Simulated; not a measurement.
# TlRb, r2SCAN: a self-consistent calculation at fixed positions

Program: an electronic-structure code (development build), plane waves with its own PAW datasets. The cell is a known structure type with other elements put in, then strained and with its atoms displaced. It was generated, and needn't be a real material.

## Input

Lengths are in Å, energies in eV and positions fractional. Keys for the starting density, mixing and convergence are left out.

```yaml
crystal:
  lattice:
    - [4.261232, -0.085266, 0.115996]
    - [-0.085266, 3.971496, -0.044542]
    - [0.115996, -0.044542, 4.21255]
  atoms:
    - { symbol: Tl, position: [0.473195, 0.449316, 0.548517] }
    - { symbol: Rb, position: [0.012946, 0.051541, 0.046489] }
kpoints:
  mp_grid: { grid: [4, 5, 4], shift: [0.5, 0.0, 0.5] }
magnetization:
  spin_polarized: false
scf:
  occupations: { method: gaussian, width: 0.0451 }
  lower_state_search: "off"
hamiltonian:
  pseudopotentials: { kind: paw }
  xc: r2scan
basis:
  ecutwfc: 500
```

## Result

- Free energy: -14736.2271 eV per cell, -7368.1135 eV per atom (its zero depends on the PAW datasets)
- Energy extrapolated to zero smearing: -14736.2265 eV per cell
- Valence electrons: 22
- k-points at the start of the run: 40
- Spin: not polarised

Electrons near each atom are the smooth valence density's integral over a sphere (radii in Å: Tl 1.40, Rb 1.40). The spheres may overlap, only waves up to 11 Å⁻¹ are summed, and the values aren't ionic charges.

| Atom | Electrons |
|---|---|
| Tl 1 | 11.28 |
| Rb 2 | 7.52 |

Long-wave Fourier components of the smooth valence density, as its integral over the cell times exp(-iG·r), in electrons:

| h k l | d, Å | Re | Im |
|---|---|---|---|
| 1 0 0 | 4.254 | -3.38 | -2.03 |
| 0 0 1 | 4.207 | -3.29 | 1.11 |
| 0 1 0 | 3.968 | -3.13 | -4.52 |
| 1 0 1 | 3.075 | 11.0 | -2.50 |
| 1 -1 0 | 2.962 | 10.6 | -0.03 |
| 0 1 -1 | 2.916 | 9.39 | 3.77 |
| 1 0 -1 | 2.914 | 9.87 | 3.90 |
| 0 1 1 | 2.858 | 9.68 | -2.15 |
| 1 1 0 | 2.845 | 9.28 | 1.54 |
| 1 -1 1 | 2.485 | -1.68 | 2.22 |
| 1 1 1 | 2.381 | -2.78 | -2.81 |
| 1 -1 -1 | 2.364 | -2.52 | 0.69 |
| 1 1 -1 | 2.333 | -0.71 | -3.86 |
| 2 0 0 | 2.127 | 6.22 | 1.07 |

This state isn't known to be the ground state.
